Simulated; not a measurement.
# IrRb2F6, PBE: a self-consistent calculation at fixed positions

Program: an electronic-structure code (development build), plane waves with its own PAW datasets. The cell is strained, with displaced atoms. It was generated, and needn't be a real material.

## Input

Lengths are in Å, energies in eV and positions fractional. Keys for the starting density, mixing and convergence are left out.

```yaml
crystal:
  lattice:
    - [3.171515, 5.510357, 0.072778]
    - [-2.978026, 5.398647, 0.008098]
    - [0.051923, 0.037484, 4.903323]
  atoms:
    - { symbol: Ir, position: [0.00413, 0.996749, 0.506986] }
    - { symbol: Rb, position: [0.649002, 0.664131, 0.197213] }
    - { symbol: Rb, position: [0.309679, 0.344909, 0.792482] }
    - { symbol: F, position: [0.158525, 0.15405, 0.254254] }
    - { symbol: F, position: [0.685468, 0.159922, 0.286412] }
    - { symbol: F, position: [0.169856, 0.660319, 0.264329] }
    - { symbol: F, position: [0.294473, 0.836048, 0.733805] }
    - { symbol: F, position: [0.873176, 0.836051, 0.720975] }
    - { symbol: F, position: [0.870389, 0.29645, 0.726524] }
kpoints:
  mp_grid: { grid: [4, 4, 4], shift: [0.0, 0.0, 0.5] }
magnetization:
  spin_polarized: false
scf:
  occupations: { method: fermi_dirac }
  lower_state_search: "off"
hamiltonian:
  pseudopotentials: { kind: paw }
  xc: pbe
basis:
  ecutwfc: 420
```

## Result

- Free energy: -23322.8700 eV per cell, -2591.4300 eV per atom (its zero depends on the PAW datasets)
- Energy extrapolated to zero smearing: -23322.7401 eV per cell
- Valence electrons: 77
- k-points at the start of the run: 32
- Spin: not polarised

Electrons near each atom are the smooth valence density's integral over a sphere (radii in Å: Ir 1.40, Rb 1.40, F 0.96). The spheres may overlap, only waves up to 11 Å⁻¹ are summed, and the values aren't ionic charges.

| Atom | Electrons |
|---|---|
| Ir 1 | 16.19 |
| Rb 2 | 7.44 |
| Rb 3 | 7.45 |
| F 4 | 6.65 |
| F 5 | 6.65 |
| F 6 | 6.64 |
| F 7 | 6.69 |
| F 8 | 6.72 |
| F 9 | 6.71 |

Long-wave Fourier components of the smooth valence density, as its integral over the cell times exp(-iG·r), in electrons:

| h k l | d, Å | Re | Im |
|---|---|---|---|
| 1 1 0 | 5.451 | 18.0 | 0.28 |
| 1 0 0 | 5.437 | 18.9 | -3.37 |
| 0 1 0 | 5.274 | 15.1 | 0.02 |
| 0 0 1 | 4.902 | -14.5 | 0.55 |
| 1 0 1 | 3.688 | -12.9 | 3.17 |
| 1 1 1 | 3.672 | -14.6 | -0.46 |
| 1 1 -1 | 3.619 | -13.8 | -2.85 |
| 0 1 -1 | 3.610 | -12.9 | -0.94 |
| 1 0 -1 | 3.595 | -14.5 | -5.28 |
| 0 1 1 | 3.571 | -14.9 | 1.55 |
| 2 1 0 | 3.178 | 9.01 | 0.73 |
| 1 2 0 | 3.080 | 7.79 | 0.55 |
| 1 -1 0 | 3.073 | 7.96 | 1.74 |
| 2 2 0 | 2.726 | -10.8 | -0.20 |

This state isn't known to be the ground state.
